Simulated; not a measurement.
# Ta2O7SrLi2, PBE with spin-orbit coupling: a self-consistent calculation at fixed positions

Program: an electronic-structure code (development build), plane waves with its own PAW datasets. The cell is strained, with displaced atoms. It was generated, and needn't be a real material.

## Input

Lengths are in Å, energies in eV and positions fractional. Keys for the starting density, mixing and convergence are left out.

```yaml
crystal:
  lattice:
    - [0.007646, 3.922129, 0.054016]
    - [3.872068, 0.007646, 0.001076]
    - [1.937378, 1.840441, -9.022149]
  atoms:
    - { symbol: Ta, position: [0.370331, 0.384524, 0.237851] }
    - { symbol: Ta, position: [0.609814, 0.61229, 0.779189] }
    - { symbol: O, position: [0.276152, 0.264317, 0.443889] }
    - { symbol: O, position: [0.706231, 0.72428, 0.566791] }
    - { symbol: O, position: [0.585045, 0.109397, 0.79105] }
    - { symbol: O, position: [0.085996, 0.594263, 0.800314] }
    - { symbol: O, position: [0.399427, 0.896475, 0.200478] }
    - { symbol: O, position: [0.904373, 0.386429, 0.206777] }
    - { symbol: Sr, position: [0.992779, 0.987904, 0.99347] }
    - { symbol: O, position: [0.484587, 0.483405, 0.00526] }
    - { symbol: Li, position: [0.746534, 0.239836, 0.504295] }
    - { symbol: Li, position: [0.261208, 0.747443, 0.502839] }
kpoints:
  mp_grid: { grid: [5, 5, 2], shift: [0.0, 0.0, 0.5] }
magnetization:
  noncollinear: true
  spin_orbit: true
scf:
  occupations: { method: fermi_dirac }
hamiltonian:
  pseudopotentials: { kind: paw_fr }
  xc: pbe
basis:
  ecutwfc: 420
```

## Result

- Free energy: -27851.6772 eV per cell, -2320.9731 eV per atom (its zero depends on the PAW datasets)
- Energy extrapolated to zero smearing: -27851.6772 eV per cell
- Valence electrons: 84
- k-points at the start of the run: 25
- Spin: spinor wavefunctions, with every site's spin moment under 0.01 μB

Electrons near each atom are the smooth valence density's integral over a sphere (radii in Å: Ta 1.40, O 0.95, Sr 1.40, Li 1.40). The spheres may overlap, only waves up to 11 Å⁻¹ are summed, and the values aren't ionic charges.

| Atom | Electrons |
|---|---|
| Ta 1 | 12.12 |
| Ta 2 | 12.16 |
| O 3 | 5.79 |
| O 4 | 5.76 |
| O 5 | 5.86 |
| O 6 | 5.84 |
| O 7 | 5.82 |
| O 8 | 5.81 |
| Sr 9 | 8.10 |
| O 10 | 5.78 |
| Li 11 | 3.39 |
| Li 12 | 3.42 |

Long-wave Fourier components of the smooth valence density, as its integral over the cell times exp(-iG·r), in electrons:

| h k l | d, Å | Re | Im |
|---|---|---|---|
| 0 0 1 | 9.047 | 8.12 | 0.52 |
| 0 0 2 | 4.524 | -11.0 | 1.23 |
| 1 0 0 | 3.854 | -13.3 | -1.21 |
| 1 0 1 | 3.810 | -13.2 | -0.54 |
| 0 1 0 | 3.787 | -12.6 | -0.85 |
| 0 1 1 | 3.786 | -13.9 | 0.57 |
| 1 0 -1 | 3.329 | 14.6 | 0.78 |
| 0 1 -1 | 3.259 | 12.4 | 0.77 |
| 0 1 2 | 3.258 | 13.9 | -0.38 |
| 1 0 2 | 3.247 | 12.5 | 0.58 |
| 0 0 3 | 3.016 | -16.9 | 1.51 |
| 1 1 1 | 2.760 | 7.99 | 1.06 |
| 1 -1 0 | 2.750 | 8.05 | 0.55 |
| 1 0 -2 | 2.697 | 2.47 | -0.68 |

This state isn't known to be the ground state.
